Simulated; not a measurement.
# EuBiBeS4I, PBEsol: a self-consistent calculation at fixed positions

Program: an electronic-structure code (development build), plane waves with its own PAW datasets. The cell is a crystal's, with a point defect. It was generated, and needn't be a real material.

## Input

Lengths are in Å, energies in eV and positions fractional. Keys for the starting density, mixing and convergence are left out.

```yaml
crystal:
  lattice:
    - [4.127704, 0.079834, -0.03545]
    - [0.079834, 3.985846, 0.064403]
    - [-0.085554, 0.155431, 10.156515]
  atoms:
    - { symbol: Eu, position: [0.994754, 0.986364, 0.996167] }
    - { symbol: Bi, position: [0.49857, 0.499502, 0.726216] }
    - { symbol: Be, position: [0.498851, 0.494656, 0.264369] }
    - { symbol: S, position: [0.496189, 0.007211, 0.838218] }
    - { symbol: S, position: [0.98515, 0.50839, 0.835829] }
    - { symbol: S, position: [0.503223, 0.968244, 0.149856] }
    - { symbol: S, position: [0.990679, 0.517923, 0.164118] }
    - { symbol: I, position: [0.97318, 0.991311, 0.49133] }
kpoints:
  mp_grid: { grid: [5, 5, 2], shift: [0.5, 0.0, 0.5] }
magnetization:
  spin_polarized: false
scf:
  occupations: { method: fermi_dirac }
  lower_state_search: "off"
hamiltonian:
  pseudopotentials: { kind: paw }
  xc: pbesol
total_charge: 1
basis:
  ecutwfc: 420
```

## Result

- Free energy: -31972.8497 eV per cell, -3996.6062 eV per atom (its zero depends on the PAW datasets)
- Energy extrapolated to zero smearing: -31972.5005 eV per cell
- Valence electrons: 74
- k-points at the start of the run: 25
- Spin: not polarised

Electrons near each atom are the smooth valence density's integral over a sphere (radii in Å: Eu 1.40, Bi 1.40, Be 1.31, S 1.32, I 1.40). The spheres may overlap, only waves up to 11 Å⁻¹ are summed, and the values aren't ionic charges.

| Atom | Electrons |
|---|---|
| Eu 1 | 15.17 |
| Bi 2 | 13.25 |
| Be 3 | 1.49 |
| S 4 | 5.83 |
| S 5 | 5.78 |
| S 6 | 5.36 |
| S 7 | 5.34 |
| I 8 | 14.92 |

Long-wave Fourier components of the smooth valence density, as its integral over the cell times exp(-iG·r), in electrons:

| h k l | d, Å | Re | Im |
|---|---|---|---|
| 0 0 1 | 10.152 | 9.51 | 11.8 |
| 0 0 2 | 5.076 | 7.55 | -1.34 |
| 1 0 0 | 4.125 | 13.6 | 3.00 |
| 0 1 0 | 3.982 | 13.5 | 2.87 |
| 1 0 -1 | 3.845 | 0.70 | 8.11 |
| 1 0 1 | 3.798 | 1.10 | -10.7 |
| 0 1 1 | 3.748 | 2.19 | -8.00 |
| 0 1 -1 | 3.667 | 0.34 | 9.80 |
| 0 0 3 | 3.384 | -8.92 | -9.03 |
| 1 0 -2 | 3.230 | 29.0 | -2.35 |
| 0 1 2 | 3.183 | 30.3 | 5.18 |
| 1 0 2 | 3.173 | 28.1 | 6.28 |
| 0 1 -2 | 3.085 | 28.0 | -2.85 |
| 1 1 0 | 2.924 | 16.8 | 3.01 |

This state isn't known to be the ground state.
